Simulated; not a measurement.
# Ga6Ir8Zn2, PBE: a self-consistent calculation at fixed positions

Program: an electronic-structure code (development build), plane waves with its own PAW datasets. The cell is a known structure type with other elements put in, then strained and with its atoms displaced. It was generated, and needn't be a real material.

## Input

Lengths are in Å, energies in eV and positions fractional. Keys for the starting density, mixing and convergence are left out.

```yaml
crystal:
  lattice:
    - [3.089588, 0.027345, -0.011649]
    - [0.226365, 24.948178, 0.312051]
    - [-0.011732, 0.037963, 3.095586]
  atoms:
    - { symbol: Ga, position: [0.020739, 0.111605, 0.97528] }
    - { symbol: Ga, position: [0.932777, 0.872701, 0.083453] }
    - { symbol: Ir, position: [0.040968, 0.298559, 0.950691] }
    - { symbol: Ir, position: [0.021722, 0.6949, 0.068636] }
    - { symbol: Ga, position: [0.070519, 0.23667, 0.518271] }
    - { symbol: Ga, position: [0.98158, 0.772683, 0.47545] }
    - { symbol: Ir, position: [0.545187, 0.804574, 0.007171] }
    - { symbol: Ir, position: [0.528916, 0.188764, 0.087038] }
    - { symbol: Ir, position: [0.53328, 0.916322, 0.567646] }
    - { symbol: Ir, position: [0.462494, 0.090839, 0.50164] }
    - { symbol: Zn, position: [0.502477, 0.495388, 0.010649] }
    - { symbol: Ir, position: [0.034883, 0.416497, 0.536525] }
    - { symbol: Ir, position: [0.002137, 0.591503, 0.590997] }
    - { symbol: Ga, position: [0.50215, 0.62035, 0.025909] }
    - { symbol: Ga, position: [0.45261, 0.379881, 0.959699] }
    - { symbol: Zn, position: [0.002251, 0.996358, 0.99208] }
kpoints:
  mp_grid: { grid: [6, 1, 6], shift: [0.0, 0.5, 0.5] }
magnetization:
  spin_polarized: false
scf:
  occupations: { method: fermi_dirac }
  lower_state_search: "off"
hamiltonian:
  pseudopotentials: { kind: paw }
  xc: pbe
basis:
  ecutwfc: 420
```

## Result

- Free energy: -124807.0060 eV per cell, -7800.4379 eV per atom (its zero depends on the PAW datasets)
- Energy extrapolated to zero smearing: -124806.8790 eV per cell
- Valence electrons: 238
- k-points at the start of the run: 18
- Spin: not polarised

Electrons near each atom are the smooth valence density's integral over a sphere (radii in Å: Ga 1.40, Ir 1.40, Zn 1.40). The spheres may overlap, only waves up to 11 Å⁻¹ are summed, and the values aren't ionic charges.

| Atom | Electrons |
|---|---|
| Ga 1 | 13.84 |
| Ga 2 | 13.58 |
| Ir 3 | 16.29 |
| Ir 4 | 15.99 |
| Ga 5 | 13.55 |
| Ga 6 | 13.55 |
| Ir 7 | 16.82 |
| Ir 8 | 16.26 |
| Ir 9 | 16.14 |
| Ir 10 | 16.60 |
| Zn 11 | 10.97 |
| Ir 12 | 16.35 |
| Ir 13 | 16.35 |
| Ga 14 | 13.62 |
| Ga 15 | 13.48 |
| Zn 16 | 10.97 |

Long-wave Fourier components of the smooth valence density, as its integral over the cell times exp(-iG·r), in electrons:

| h k l | d, Å | Re | Im |
|---|---|---|---|
| 0 1 0 | 24.939 | 4.22 | 0.89 |
| 0 2 0 | 12.470 | -18.8 | -0.70 |
| 0 3 0 | 8.313 | -9.29 | -1.95 |
| 0 4 0 | 6.235 | -27.0 | -0.45 |
| 0 5 0 | 4.988 | 11.2 | -6.97 |
| 0 6 0 | 4.157 | -30.7 | 14.9 |
| 0 7 0 | 3.563 | -10.5 | 6.39 |
| 0 8 0 | 3.117 | 12.3 | 3.79 |
| 0 0 1 | 3.095 | 33.6 | 2.50 |
| 1 0 0 | 3.089 | 17.3 | -4.79 |
| 0 1 1 | 3.081 | 5.06 | -4.22 |
| 1 1 0 | 3.072 | -18.9 | 10.1 |
| 0 1 -1 | 3.062 | -10.7 | 8.75 |
| 1 -1 0 | 3.059 | 13.5 | 5.97 |

This state isn't known to be the ground state.
